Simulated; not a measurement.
# LuFe2O4, PBE +U: a self-consistent calculation at fixed positions

Program: an electronic-structure code (development build), plane waves with its own PAW datasets. The cell matches entry 9007824 of the Crystallography Open Database, at 0.988 times its volume per atom.

## Input

Lengths are in Å, energies in eV and positions fractional. Keys for the starting density, mixing and convergence are left out.

```yaml
crystal:
  lattice:
    - [1.71361275, 0.9893591, 8.39391338]
    - [-1.71361275, 0.9893591, 8.39391338]
    - [0.0, -1.97870824, 8.39391338]
  atoms:
    - { symbol: Lu, position: [0.0, 0.0, 0.0] }
    - { symbol: Fe, position: [0.21518, 0.21518, 0.21518], spin: 4, spin_axis: [0.0, -0.22944, 0.97332] }
    - { symbol: Fe, position: [0.78482, 0.78482, 0.78482], spin: 4, spin_axis: [0.0, -0.22944, 0.97332] }
    - { symbol: O, position: [0.1281, 0.1281, 0.1281] }
    - { symbol: O, position: [0.8719, 0.8719, 0.8719] }
    - { symbol: O, position: [0.2926, 0.2926, 0.2926] }
    - { symbol: O, position: [0.7074, 0.7074, 0.7074] }
kpoints:
  mp_grid: { grid: [6, 6, 6], shift: [0.0, 0.0, 0.0] }
magnetization:
  noncollinear: true
  spin_orbit: false
scf:
  occupations: { method: cold, width: 0.1111 }
hamiltonian:
  pseudopotentials: { kind: paw }
  xc: pbe
  hubbard:
    projectors: all-electron-ortho-atomic
    sites:
      - { species: Fe, l: d, u_eff: 3.29 }
      - { species: O, l: p, u_eff: 6.06 }
basis:
  ecutwfc: 420
```

## Result

- Free energy: -25956.0490 eV per cell, -3708.0070 eV per atom (its zero depends on the PAW datasets)
- Energy extrapolated to zero smearing: -25956.0486 eV per cell
- Valence electrons: 81
- k-points at the start of the run: 68
- Spin: spinor wavefunctions
- Total spin moment of the cell: about (0.0, -2.1, 8.8) μB

Electrons near each atom are the smooth valence density's integral over a sphere (radii in Å: Lu 1.40, Fe 1.40, O 0.95). The spheres may overlap, only waves up to 11 Å⁻¹ are summed, and the values aren't ionic charges. The spin moments are the program's own, under a smooth weight round each atom that overlaps its neighbours', so an atom can show some of a neighbour's spin and they needn't add up to the total.

| Atom | Electrons | Spin moment (x, y, z), μB |
|---|---|---|
| Lu 1 | 23.04 | 0.00, 0.00, 0.02 |
| Fe 2 | 15.62 | 0.00, -0.89, 3.77 |
| Fe 3 | 15.62 | 0.00, -0.89, 3.77 |
| O 4 | 5.82 | 0.00, -0.17, 0.73 |
| O 5 | 5.82 | 0.00, -0.17, 0.73 |
| O 6 | 5.87 | 0.00, -0.06, 0.26 |
| O 7 | 5.87 | 0.00, -0.06, 0.26 |

Eigenvalues of the Hubbard occupation matrices (spin and orbital together):

- Fe 2 3d: 0.05 0.05 0.10 0.17 0.57 0.99 0.99 0.99 1.00 1.00
- Fe 3 3d: 0.05 0.05 0.10 0.17 0.57 0.99 0.99 0.99 1.00 1.00
- O 4 2p: 0.81 0.85 0.87 0.94 0.94 0.95
- O 5 2p: 0.81 0.85 0.87 0.94 0.94 0.95
- O 6 2p: 0.83 0.86 0.86 0.88 0.88 0.88
- O 7 2p: 0.83 0.86 0.86 0.88 0.88 0.88

Long-wave Fourier components of the smooth valence density, as its integral over the cell times exp(-iG·r), in electrons:

| h k l | d, Å | Re | Im |
|---|---|---|---|
| 1 1 1 | 8.394 | 4.75 | 0.00 |
| 2 2 2 | 4.197 | 15.0 | 0.00 |
| 0 0 1 | 2.948 | 25.7 | 0.00 |
| 0 1 0 | 2.948 | 25.7 | 0.00 |
| 1 0 0 | 2.948 | 25.7 | 0.00 |
| 1 1 0 | 2.889 | -11.2 | 0.00 |
| 0 1 1 | 2.889 | -11.2 | 0.00 |
| 1 0 1 | 2.889 | -11.2 | 0.00 |
| 3 3 3 | 2.798 | 35.6 | 0.00 |
| 1 1 2 | 2.685 | 25.2 | 0.00 |
| 1 2 1 | 2.685 | 25.1 | 0.00 |
| 2 1 1 | 2.685 | 25.1 | 0.00 |
| 2 2 1 | 2.557 | 20.4 | 0.00 |
| 1 2 2 | 2.557 | 20.4 | 0.00 |

This state isn't known to be the ground state.
